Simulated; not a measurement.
# Ce4Rh4Sb4, r2SCAN: a self-consistent calculation at fixed positions

Program: an electronic-structure code (development build), plane waves with its own PAW datasets. The cell is strained, with displaced atoms. It was generated, and needn't be a real material.

## Input

Lengths are in Å, energies in eV and positions fractional. Keys for the starting density, mixing and convergence are left out.

```yaml
crystal:
  lattice:
    - [7.444228, -0.014705, 0.012955]
    - [-0.009164, 4.6538, 0.017631]
    - [0.01375, 0.030027, 7.93128]
  atoms:
    - { symbol: Ce, position: [0.007394, 0.237371, 0.690338] }
    - { symbol: Ce, position: [0.527705, 0.795751, 0.212144] }
    - { symbol: Ce, position: [0.506184, 0.273764, 0.803735] }
    - { symbol: Ce, position: [0.958875, 0.713385, 0.288925] }
    - { symbol: Rh, position: [0.29961, 0.269258, 0.427027] }
    - { symbol: Rh, position: [0.189652, 0.746787, 0.885987] }
    - { symbol: Rh, position: [0.796245, 0.237636, 0.095056] }
    - { symbol: Rh, position: [0.709512, 0.685369, 0.577505] }
    - { symbol: Sb, position: [0.221457, 0.248861, 0.092583] }
    - { symbol: Sb, position: [0.275659, 0.852096, 0.572572] }
    - { symbol: Sb, position: [0.71061, 0.289015, 0.430714] }
    - { symbol: Sb, position: [0.821177, 0.712784, 0.888053] }
kpoints:
  mp_grid: { grid: [3, 4, 3], shift: [0.0, 0.0, 0.0] }
magnetization:
  spin_polarized: false
scf:
  occupations: { method: fermi_dirac }
  lower_state_search: standard
hamiltonian:
  pseudopotentials: { kind: paw }
  xc: r2scan
basis:
  ecutwfc: 500
```

## Result

- Free energy: -78025.0207 eV per cell, -6502.0851 eV per atom (its zero depends on the PAW datasets)
- Energy extrapolated to zero smearing: -78024.7368 eV per cell
- Valence electrons: 176
- k-points at the start of the run: 19
- Spin: not polarised

Electrons near each atom are the smooth valence density's integral over a sphere (radii in Å: Ce 1.40, Rh 1.40, Sb 1.40). The spheres may overlap, only waves up to 11 Å⁻¹ are summed, and the values aren't ionic charges.

| Atom | Electrons |
|---|---|
| Ce 1 | 9.41 |
| Ce 2 | 9.30 |
| Ce 3 | 9.29 |
| Ce 4 | 9.37 |
| Rh 5 | 16.49 |
| Rh 6 | 16.27 |
| Rh 7 | 16.26 |
| Rh 8 | 16.69 |
| Sb 9 | 13.22 |
| Sb 10 | 13.55 |
| Sb 11 | 13.69 |
| Sb 12 | 13.35 |

Long-wave Fourier components of the smooth valence density, as its integral over the cell times exp(-iG·r), in electrons:

| h k l | d, Å | Re | Im |
|---|---|---|---|
| 0 0 1 | 7.931 | -6.43 | 2.80 |
| 1 0 0 | 7.444 | 4.19 | 3.55 |
| 1 0 1 | 5.437 | 19.6 | 4.03 |
| 1 0 -1 | 5.418 | 11.1 | -4.43 |
| 0 1 0 | 4.654 | -5.00 | -3.78 |
| 0 1 1 | 4.027 | -21.8 | 0.03 |
| 0 1 -1 | 4.000 | 25.0 | 2.03 |
| 0 0 2 | 3.966 | 19.7 | 0.51 |
| 1 -1 0 | 3.953 | 2.29 | -19.5 |
| 1 1 0 | 3.939 | -4.94 | -7.94 |
| 2 0 0 | 3.722 | -52.6 | 2.20 |
| 1 -1 -1 | 3.545 | -19.5 | 7.55 |
| 1 1 1 | 3.540 | 7.81 | 17.1 |
| 1 -1 1 | 3.531 | 1.06 | 8.39 |

This state isn't known to be the ground state.
